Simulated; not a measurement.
# Ge4Ru4Yb2, PBE +U: a self-consistent calculation at fixed positions

Program: an electronic-structure code (development build), plane waves with its own PAW datasets. The cell matches entry 1538038 of the Crystallography Open Database, at 1.029 times its volume per atom.

## Input

Lengths are in Å, energies in eV and positions fractional. Keys for the starting density, mixing and convergence are left out.

```yaml
crystal:
  lattice:
    - [0.0, 0.0, 9.85775475]
    - [4.2437922, 0.0, 0.0]
    - [0.0, 4.2437922, 0.0]
  atoms:
    - { symbol: Ge, position: [0.375, 0.0, 0.0] }
    - { symbol: Ge, position: [0.875, 0.5, 0.5] }
    - { symbol: Ge, position: [0.125, 0.5, 0.5] }
    - { symbol: Ge, position: [0.625, 0.0, 0.0] }
    - { symbol: Ru, position: [0.25, 0.0, 0.5] }
    - { symbol: Ru, position: [0.75, 0.5, 0.0] }
    - { symbol: Ru, position: [0.25, 0.5, 0.0] }
    - { symbol: Ru, position: [0.75, 0.0, 0.5] }
    - { symbol: Yb, position: [0.0, 0.0, 0.0] }
    - { symbol: Yb, position: [0.5, 0.5, 0.5] }
kpoints:
  mp_grid: { grid: [2, 4, 4], shift: [0.5, 0.0, 0.0] }
magnetization:
  spin_polarized: true
scf:
  occupations: { method: gaussian, width: 0.1696 }
hamiltonian:
  pseudopotentials: { kind: paw }
  xc: pbe
  hubbard:
    projectors: all-electron-ortho-atomic
    sites: [{ species: Yb, l: f, u_eff: 6.39 }]
basis:
  ecutwfc: 420
```

## Result

- Free energy: -68288.7519 eV per cell, -6828.8752 eV per atom (its zero depends on the PAW datasets)
- Energy extrapolated to zero smearing: -68288.7208 eV per cell
- Valence electrons: 168
- k-points at the start of the run: 6
- Spin: collinear, with every site's spin moment under 0.01 μB

Electrons near each atom are the smooth valence density's integral over a sphere (radii in Å: Ge 1.40, Ru 1.40, Yb 1.40). The spheres may overlap, only waves up to 11 Å⁻¹ are summed, and the values aren't ionic charges.

| Atom | Electrons |
|---|---|
| Ge 1 | 13.50 |
| Ge 2 | 13.50 |
| Ge 3 | 13.50 |
| Ge 4 | 13.50 |
| Ru 5 | 15.33 |
| Ru 6 | 15.33 |
| Ru 7 | 15.33 |
| Ru 8 | 15.33 |
| Yb 9 | 22.09 |
| Yb 10 | 22.09 |

Long-wave Fourier components of the smooth valence density, as its integral over the cell times exp(-iG·r), in electrons:

| h k l | d, Å | Re | Im |
|---|---|---|---|
| 2 0 0 | 4.929 | -11.9 | 0.00 |
| 1 0 1 | 3.898 | 6.52 | 0.00 |
| 1 0 -1 | 3.898 | 6.52 | 0.00 |
| 1 1 0 | 3.898 | 6.52 | 0.00 |
| 1 -1 0 | 3.898 | 6.52 | 0.00 |
| 0 1 1 | 3.001 | 33.1 | 0.00 |
| 0 1 -1 | 3.001 | 33.1 | 0.00 |
| 3 0 1 | 2.598 | 55.2 | 0.00 |
| 3 0 -1 | 2.598 | 55.2 | 0.00 |
| 3 1 0 | 2.598 | 55.2 | 0.00 |
| 3 -1 0 | 2.598 | 55.2 | 0.00 |
| 2 1 1 | 2.563 | 62.6 | 0.00 |
| 2 1 -1 | 2.563 | 62.6 | 0.00 |
| 2 -1 1 | 2.563 | 62.6 | 0.00 |

This state isn't known to be the ground state.
